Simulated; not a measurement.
# MnSi7C8, PBE: a self-consistent calculation at fixed positions

Program: an electronic-structure code (development build), plane waves with its own PAW datasets. The cell is a crystal's, with a point defect. It was generated, and needn't be a real material.

## Input

Lengths are in Å, energies in eV and positions fractional. Keys for the starting density, mixing and convergence are left out.

```yaml
crystal:
  lattice:
    - [0.0, 4.31830259, 4.31830259]
    - [4.31830259, 0.0, 4.31830259]
    - [4.31830259, 4.31830259, 0.0]
  atoms:
    - { symbol: Mn, position: [0.0, 0.0, 0.0], spin: 4.0 }
    - { symbol: Si, position: [0.0, 0.0, 0.5] }
    - { symbol: Si, position: [0.0, 0.5, 0.0] }
    - { symbol: Si, position: [0.0, 0.5, 0.5] }
    - { symbol: Si, position: [0.5, 0.0, 0.0] }
    - { symbol: Si, position: [0.5, 0.0, 0.5] }
    - { symbol: Si, position: [0.5, 0.5, 0.0] }
    - { symbol: Si, position: [0.5, 0.5, 0.5] }
    - { symbol: C, position: [0.125406131, 0.125406131, 0.125406131] }
    - { symbol: C, position: [0.125406131, 0.125406131, 0.623781608] }
    - { symbol: C, position: [0.125406131, 0.623781608, 0.125406131] }
    - { symbol: C, position: [0.125, 0.625, 0.625] }
    - { symbol: C, position: [0.623781608, 0.125406131, 0.125406131] }
    - { symbol: C, position: [0.625, 0.125, 0.625] }
    - { symbol: C, position: [0.625, 0.625, 0.125] }
    - { symbol: C, position: [0.625, 0.625, 0.625] }
kpoints:
  mp_grid: { grid: [4, 4, 4], shift: [0.0, 0.0, 0.0] }
magnetization:
  spin_polarized: true
scf:
  occupations: { method: fermi_dirac, width: 0.0345 }
hamiltonian:
  pseudopotentials: { kind: paw }
  xc: pbe
basis:
  ecutwfc: 420
total_charge: -1
```

## Result

- Free energy: -10345.2645 eV per cell, -646.5790 eV per atom (its zero depends on the PAW datasets)
- Energy extrapolated to zero smearing: -10345.2546 eV per cell
- Valence electrons: 76
- k-points at the start of the run: 8
- Spin: collinear
- Total spin moment of the cell: about 3.7 μB

Electrons near each atom are the smooth valence density's integral over a sphere (radii in Å: Mn 1.40, Si 1.40, C 1.06). The spheres may overlap, only waves up to 11 Å⁻¹ are summed, and the values aren't ionic charges. The spin moments are the program's own, from other spheres that don't overlap.

| Atom | Electrons | Spin moment, μB |
|---|---|---|
| Mn 1 | 15.77 | 2.35 |
| Si 2 | 4.71 | 0.02 |
| Si 3 | 4.71 | 0.02 |
| Si 4 | 4.71 | 0.02 |
| Si 5 | 4.71 | 0.02 |
| Si 6 | 4.71 | 0.02 |
| Si 7 | 4.71 | 0.02 |
| Si 8 | 4.70 | 0.01 |
| C 9 | 4.31 | 0.01 |
| C 10 | 4.31 | 0.01 |
| C 11 | 4.31 | 0.01 |
| C 12 | 4.33 | 0.01 |
| C 13 | 4.31 | 0.01 |
| C 14 | 4.33 | 0.01 |
| C 15 | 4.33 | 0.01 |
| C 16 | 4.33 | 0.01 |

Long-wave Fourier components of the smooth valence density, as its integral over the cell times exp(-iG·r), in electrons:

| h k l | d, Å | Re | Im |
|---|---|---|---|
| 0 0 1 | 4.986 | 10.4 | -0.07 |
| 0 1 0 | 4.986 | 10.4 | -0.07 |
| 1 0 0 | 4.986 | 10.4 | -0.07 |
| 1 1 1 | 4.986 | 10.4 | 0.07 |
| 0 1 1 | 4.318 | 10.1 | 0.00 |
| 1 0 1 | 4.318 | 10.1 | 0.00 |
| 1 1 0 | 4.318 | 10.1 | 0.00 |
| 0 1 -1 | 3.054 | 9.40 | 0.00 |
| 1 0 -1 | 3.054 | 9.40 | 0.00 |
| 1 1 2 | 3.054 | 9.40 | 0.00 |
| 1 2 1 | 3.054 | 9.40 | 0.00 |
| 1 -1 0 | 3.054 | 9.40 | 0.00 |
| 2 1 1 | 3.054 | 9.40 | 0.00 |
| 0 1 2 | 2.604 | 8.79 | 0.07 |

This state isn't known to be the ground state.
